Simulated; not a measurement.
# InPrAg2, PBE: a self-consistent calculation at fixed positions

Program: an electronic-structure code (development build), plane waves with its own PAW datasets. The cell matches entry 1509648 of the Crystallography Open Database, at 0.997 times its volume per atom.

## Input

Lengths are in Å, energies in eV and positions fractional. Keys for the starting density, mixing and convergence are left out.

```yaml
crystal:
  lattice:
    - [0.0, 3.534395, 3.534395]
    - [3.534395, 0.0, 3.534395]
    - [3.534395, 3.534395, 0.0]
  atoms:
    - { symbol: In, position: [0.0, 0.0, 0.0] }
    - { symbol: Pr, position: [0.5, 0.5, 0.5] }
    - { symbol: Ag, position: [0.25, 0.25, 0.25] }
    - { symbol: Ag, position: [0.75, 0.75, 0.75] }
kpoints:
  mp_grid: { grid: [5, 5, 5], shift: [0.0, 0.0, 0.0] }
magnetization:
  spin_polarized: false
scf:
  occupations: { method: fermi_dirac }
  lower_state_search: "off"
hamiltonian:
  pseudopotentials: { kind: paw }
  xc: pbe
basis:
  ecutwfc: 420
```

## Result

- Free energy: -27714.2280 eV per cell, -6928.5570 eV per atom (its zero depends on the PAW datasets)
- Energy extrapolated to zero smearing: -27713.9968 eV per cell
- Valence electrons: 64
- k-points at the start of the run: 10
- Spin: not polarised

Electrons near each atom are the smooth valence density's integral over a sphere (radii in Å: In 1.40, Pr 1.40, Ag 1.40). The spheres may overlap, only waves up to 11 Å⁻¹ are summed, and the values aren't ionic charges.

| Atom | Electrons |
|---|---|
| In 1 | 11.46 |
| Pr 2 | 10.45 |
| Ag 3 | 18.12 |
| Ag 4 | 18.12 |

Long-wave Fourier components of the smooth valence density, as its integral over the cell times exp(-iG·r), in electrons:

| h k l | d, Å | Re | Im |
|---|---|---|---|
| 0 0 1 | 4.081 | 1.54 | 0.00 |
| 0 1 0 | 4.081 | 1.54 | 0.00 |
| 1 0 0 | 4.081 | 1.54 | 0.00 |
| 1 1 1 | 4.081 | 1.54 | 0.00 |
| 0 1 1 | 3.534 | -12.6 | 0.00 |
| 1 0 1 | 3.534 | -12.6 | 0.00 |
| 1 1 0 | 3.534 | -12.6 | 0.00 |
| 0 1 -1 | 2.499 | 32.0 | 0.00 |
| 1 0 -1 | 2.499 | 32.0 | 0.00 |
| 1 1 2 | 2.499 | 32.0 | 0.00 |
| 1 2 1 | 2.499 | 32.0 | 0.00 |
| 1 -1 0 | 2.499 | 32.0 | 0.00 |
| 2 1 1 | 2.499 | 32.0 | 0.00 |
| 0 1 2 | 2.131 | 2.25 | 0.00 |

This state isn't known to be the ground state.
